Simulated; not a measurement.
# SrTiO3, a composed functional: a self-consistent calculation at fixed positions

Program: an electronic-structure code (development build), plane waves with its own PAW datasets. The cell is a known structure type with other elements put in, then strained and with its atoms displaced. It was generated, and needn't be a real material.

## Input

Lengths are in Å, energies in eV and positions fractional. Keys for the starting density, mixing and convergence are left out.

```yaml
crystal:
  lattice:
    - [3.898721, 0.023064, 0.005063]
    - [0.023064, 3.81256, -0.018962]
    - [0.005063, -0.018962, 3.826223]
  atoms:
    - { symbol: Sr, position: [0.508306, 0.48279, 0.513341], spin: 0.0 }
    - { symbol: Ti, position: [0.983828, 0.972744, 0.9845], spin: 1.0 }
    - { symbol: O, position: [0.487574, 0.024889, 0.005165], spin: 0.0 }
    - { symbol: O, position: [0.041921, 0.479136, 0.997245], spin: 0.0 }
    - { symbol: O, position: [0.002876, 0.004148, 0.519288], spin: 0.0 }
kpoints:
  mp_grid: { grid: [3, 3, 3], shift: [0, 0, 0] }
magnetization:
  spin_polarized: true
scf:
  occupations: { method: methfessel_paxton, width: 0.0866 }
hamiltonian:
  pseudopotentials: { kind: paw }
  xc:
    exchange: pbe
    correlation: pbe
    exx: { coeff: 0.449, omega: 0.136 }
basis:
  ecutwfc: 420
```

## Result

The hybrid ran on the mesh above. Its free energy and density were then corrected to a 5×5×5 mesh, by adding the change that a PBE run showed between the two meshes.

- Free energy: -7757.6490 eV per cell, -1551.5298 eV per atom (its zero depends on the PAW datasets)
- Valence electrons: 40
- k-points at the start of the run: 14
- Spin: collinear, with every site's spin moment under 0.01 μB

Electrons near each atom are the smooth valence density's integral over a sphere (radii in Å: Sr 1.40, Ti 1.40, O 0.95). The spheres may overlap, only waves up to 11 Å⁻¹ are summed, and the values aren't ionic charges.

| Atom | Electrons |
|---|---|
| Sr 1 | 8.07 |
| Ti 2 | 12.28 |
| O 3 | 5.83 |
| O 4 | 5.86 |
| O 5 | 5.87 |

Long-wave Fourier components of the smooth valence density, as its integral over the cell times exp(-iG·r), in electrons:

| h k l | d, Å | Re | Im |
|---|---|---|---|
| 1 0 0 | 3.898 | 7.34 | -0.69 |
| 0 0 1 | 3.826 | 7.56 | 1.88 |
| 0 1 0 | 3.812 | 7.40 | -0.84 |
| 1 1 0 | 2.742 | 6.17 | 2.74 |
| 1 0 1 | 2.734 | 6.10 | 0.12 |
| 1 0 -1 | 2.727 | 6.21 | -1.97 |
| 0 1 -1 | 2.714 | 6.21 | -0.18 |
| 1 -1 0 | 2.709 | 6.63 | -0.42 |
| 0 1 1 | 2.687 | 6.00 | 1.04 |
| 1 1 -1 | 2.234 | -8.23 | 0.94 |
| 1 1 1 | 2.223 | -8.44 | 3.43 |
| 1 -1 1 | 2.221 | -7.74 | 1.86 |
| 1 -1 -1 | 2.202 | -7.67 | -0.65 |
| 2 0 0 | 1.949 | 15.1 | -0.45 |

This state isn't known to be the ground state.
